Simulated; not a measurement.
# Pd10B4, r2SCAN: a self-consistent calculation at fixed positions

Program: an electronic-structure code (development build), plane waves with its own PAW datasets. The cell matches entry 1510808 of the Crystallography Open Database, at 1.041 times its volume per atom.

## Input

Lengths are in Å, energies in eV and positions fractional. Keys for the starting density, mixing and convergence are left out.

```yaml
crystal:
  lattice:
    - [6.47885885, 2.51077316, 0.0]
    - [6.47885885, -2.51077316, 0.0]
    - [0.6787043, 0.0, -5.50379718]
  atoms:
    - { symbol: Pd, position: [0.5727, 0.4273, 0.75] }
    - { symbol: Pd, position: [0.4273, 0.5727, 0.25] }
    - { symbol: Pd, position: [0.7853, 0.6401, 0.6862] }
    - { symbol: Pd, position: [0.3599, 0.2147, 0.8138] }
    - { symbol: Pd, position: [0.2147, 0.3599, 0.3138] }
    - { symbol: Pd, position: [0.6401, 0.7853, 0.1862] }
    - { symbol: B, position: [0.417, 0.795, 0.923] }
    - { symbol: B, position: [0.205, 0.583, 0.577] }
    - { symbol: B, position: [0.583, 0.205, 0.077] }
    - { symbol: B, position: [0.795, 0.417, 0.423] }
    - { symbol: Pd, position: [0.191, 0.0006, 0.5787] }
    - { symbol: Pd, position: [0.9994, 0.809, 0.9213] }
    - { symbol: Pd, position: [0.809, 0.9994, 0.4213] }
    - { symbol: Pd, position: [0.0006, 0.191, 0.0787] }
kpoints:
  mp_grid: { grid: [4, 4, 3], shift: [0.0, 0.0, 0.0] }
magnetization:
  spin_polarized: false
scf:
  occupations: { method: tetrahedron }
  lower_state_search: "off"
hamiltonian:
  pseudopotentials: { kind: paw }
  xc: r2scan
basis:
  ecutwfc: 500
```

## Result

- Free energy: -70487.0267 eV per cell, -5034.7876 eV per atom (its zero depends on the PAW datasets)
- Valence electrons: 192
- k-points at the start of the run: 17
- Spin: not polarised

Electrons near each atom are the smooth valence density's integral over a sphere (radii in Å: Pd 1.40, B 1.15). The spheres may overlap, only waves up to 11 Å⁻¹ are summed, and the values aren't ionic charges.

| Atom | Electrons |
|---|---|
| Pd 1 | 17.68 |
| Pd 2 | 17.68 |
| Pd 3 | 17.46 |
| Pd 4 | 17.46 |
| Pd 5 | 17.46 |
| Pd 6 | 17.46 |
| B 7 | 2.87 |
| B 8 | 2.87 |
| B 9 | 2.87 |
| B 10 | 2.87 |
| Pd 11 | 17.41 |
| Pd 12 | 17.41 |
| Pd 13 | 17.41 |
| Pd 14 | 17.41 |

Long-wave Fourier components of the smooth valence density, as its integral over the cell times exp(-iG·r), in electrons:

| h k l | d, Å | Re | Im |
|---|---|---|---|
| 1 1 0 | 6.430 | 0.14 | 0.00 |
| 0 1 0 | 4.678 | -0.98 | 0.00 |
| 1 0 0 | 4.678 | -0.98 | 0.00 |
| 0 1 1 | 3.645 | 0.09 | 0.00 |
| 1 0 1 | 3.645 | -0.09 | 0.00 |
| 0 1 -1 | 3.488 | -5.31 | 0.00 |
| 1 0 -1 | 3.488 | 5.31 | 0.00 |
| 1 2 0 | 3.260 | -2.00 | 0.00 |
| 2 1 0 | 3.260 | -2.00 | 0.00 |
| 2 2 0 | 3.215 | 11.8 | 0.00 |
| 1 2 1 | 2.927 | -22.5 | 0.00 |
| 2 1 1 | 2.927 | 22.5 | 0.00 |
| 0 0 2 | 2.752 | -25.4 | 0.00 |
| 1 2 -1 | 2.697 | -24.3 | 0.00 |

This state isn't known to be the ground state.
